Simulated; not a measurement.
# Ge4Th2Ru4, a composed functional: a self-consistent calculation at fixed positions

Program: an electronic-structure code (development build), plane waves with its own PAW datasets. The cell is disordered. It was generated, and needn't be a real material.

## Input

Lengths are in Å, energies in eV and positions fractional. Keys for the starting density, mixing and convergence are left out.

```yaml
crystal:
  lattice:
    - [5.884084, 0.45956, -0.648435]
    - [1.175588, 5.901981, 0.215676]
    - [-0.153897, -0.639499, 5.452049]
  atoms:
    - { symbol: Ge, position: [0.79958, 0.908138, 0.652316] }
    - { symbol: Ge, position: [0.155247, 0.494631, 0.038777] }
    - { symbol: Ge, position: [0.619046, 0.65483, 0.397204] }
    - { symbol: Ge, position: [0.02537, 0.593149, 0.447872] }
    - { symbol: Th, position: [0.282982, 0.892968, 0.700847] }
    - { symbol: Th, position: [0.566211, 0.205117, 0.277117] }
    - { symbol: Ru, position: [0.47792, 0.393606, 0.781373] }
    - { symbol: Ru, position: [0.741531, 0.716947, 0.006583] }
    - { symbol: Ru, position: [0.087841, 0.992279, 0.178593] }
    - { symbol: Ru, position: [0.913477, 0.331442, 0.702528] }
kpoints:
  mp_grid: { grid: [3, 3, 4], shift: [0.5, 0.0, 0.5] }
magnetization:
  spin_polarized: false
scf:
  occupations: { method: fermi_dirac }
  lower_state_search: "off"
hamiltonian:
  pseudopotentials: { kind: paw }
  xc: { exchange: { slater: 0.19, pbe: 0.81 }, correlation: lda }
basis:
  ecutwfc: 420
```

## Result

- Free energy: -67315.5801 eV per cell, -6731.5580 eV per atom (its zero depends on the PAW datasets)
- Energy extrapolated to zero smearing: -67315.4227 eV per cell
- Valence electrons: 144
- k-points at the start of the run: 18
- Spin: not polarised

Electrons near each atom are the smooth valence density's integral over a sphere (radii in Å: Ge 1.40, Th 1.40, Ru 1.40). The spheres may overlap, only waves up to 11 Å⁻¹ are summed, and the values aren't ionic charges.

| Atom | Electrons |
|---|---|
| Ge 1 | 13.54 |
| Ge 2 | 13.36 |
| Ge 3 | 13.53 |
| Ge 4 | 13.48 |
| Th 5 | 8.80 |
| Th 6 | 8.72 |
| Ru 7 | 15.27 |
| Ru 8 | 15.37 |
| Ru 9 | 14.99 |
| Ru 10 | 15.28 |

Long-wave Fourier components of the smooth valence density, as the integral over the cell of the density times exp(-iG·r), in electrons:

| h k l | d, Å | Re | Im |
|---|---|---|---|
| 0 1 0 | 5.799 | -16.9 | 14.2 |
| 1 0 0 | 5.678 | 13.5 | 14.9 |
| 0 0 1 | 5.427 | -2.29 | 9.03 |
| 1 1 0 | 4.706 | -7.88 | 4.77 |
| 1 0 -1 | 4.201 | 8.07 | -7.04 |
| 0 1 -1 | 4.060 | -12.8 | 1.89 |
| 0 1 1 | 3.872 | 9.73 | -9.03 |
| 1 1 -1 | 3.841 | 0.34 | 0.35 |
| 1 0 1 | 3.694 | -8.41 | -14.8 |
| 1 -1 0 | 3.619 | 16.2 | -1.93 |
| 1 1 1 | 3.325 | -5.18 | 7.58 |
| 1 -1 -1 | 3.086 | 19.0 | 4.98 |
| 1 -1 1 | 2.941 | 1.59 | -1.77 |
| 1 2 0 | 2.902 | 20.0 | -24.8 |

This state isn't known to be the ground state.
